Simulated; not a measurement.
# B4COCl6, a composed functional: a self-consistent calculation at fixed positions

Program: an electronic-structure code (development build), plane waves with its own PAW datasets. The cell is strained, with displaced atoms. It was generated, and needn't be a real material.

## Input

Lengths are in Å, energies in eV and positions fractional. Keys for the starting density, mixing and convergence are left out.

```yaml
crystal:
  lattice:
    - [5.44254, 3.170834, 2.612155]
    - [-5.446427, 3.243507, 2.528219]
    - [0.060994, -6.380402, 2.526986]
  atoms:
    - { symbol: B, position: [0.301086, 0.294458, 0.301847] }
    - { symbol: B, position: [0.307896, 0.308967, 0.069802] }
    - { symbol: B, position: [0.064082, 0.326295, 0.324994] }
    - { symbol: B, position: [0.315179, 0.065094, 0.306309] }
    - { symbol: C, position: [0.495309, 0.503768, 0.506095] }
    - { symbol: O, position: [0.643665, 0.646387, 0.648949] }
    - { symbol: Cl, position: [0.114126, 0.096074, 0.778449] }
    - { symbol: Cl, position: [0.789536, 0.115464, 0.101468] }
    - { symbol: Cl, position: [0.109128, 0.782555, 0.115057] }
    - { symbol: Cl, position: [0.538003, 0.540231, 0.078667] }
    - { symbol: Cl, position: [0.076852, 0.537003, 0.532869] }
    - { symbol: Cl, position: [0.531545, 0.070882, 0.541377] }
kpoints:
  mp_grid: { grid: [3, 3, 3], shift: [0.0, 0.5, 0.5] }
magnetization:
  spin_polarized: false
scf:
  occupations: { method: gaussian, width: 0.0981 }
  lower_state_search: "off"
hamiltonian:
  pseudopotentials: { kind: paw }
  xc: { exchange: r2scan, correlation: pbesol }
basis:
  ecutwfc: 500
```

## Result

- Free energy: -7976.7789 eV per cell, -664.7316 eV per atom (its zero depends on the PAW datasets)
- Energy extrapolated to zero smearing: -7976.7789 eV per cell
- Valence electrons: 64
- k-points at the start of the run: 14
- Spin: not polarised

Electrons near each atom are the smooth valence density's integral over a sphere (radii in Å: B 1.15, C 1.06, O 0.95, Cl 1.28). The spheres may overlap, only waves up to 11 Å⁻¹ are summed, and the values aren't ionic charges.

| Atom | Electrons |
|---|---|
| B 1 | 3.91 |
| B 2 | 2.97 |
| B 3 | 3.34 |
| B 4 | 3.15 |
| C 5 | 5.10 |
| O 6 | 6.06 |
| Cl 7 | 6.29 |
| Cl 8 | 6.30 |
| Cl 9 | 6.33 |
| Cl 10 | 6.29 |
| Cl 11 | 6.48 |
| Cl 12 | 6.32 |

Long-wave Fourier components of the smooth valence density, as its integral over the cell times exp(-iG·r), in electrons:

| h k l | d, Å | Re | Im |
|---|---|---|---|
| 1 0 0 | 5.997 | -2.97 | -5.39 |
| 0 0 1 | 5.961 | -3.12 | -4.75 |
| 0 1 0 | 5.946 | -2.67 | -4.32 |
| 0 1 -1 | 5.544 | 8.57 | -0.96 |
| 1 0 -1 | 5.480 | 8.61 | 1.36 |
| 1 -1 0 | 5.444 | 8.19 | -0.36 |
| 1 1 -1 | 4.081 | 6.76 | 3.92 |
| 1 -1 1 | 4.061 | 6.26 | 4.38 |
| 1 -1 -1 | 3.980 | 5.83 | -4.70 |
| 1 1 0 | 3.570 | 1.46 | -0.21 |
| 1 0 1 | 3.567 | 1.12 | 0.44 |
| 0 1 1 | 3.529 | 1.37 | 0.80 |
| 0 1 -2 | 3.278 | -13.7 | -1.27 |
| 0 2 -1 | 3.270 | -14.2 | -0.53 |

This state isn't known to be the ground state.
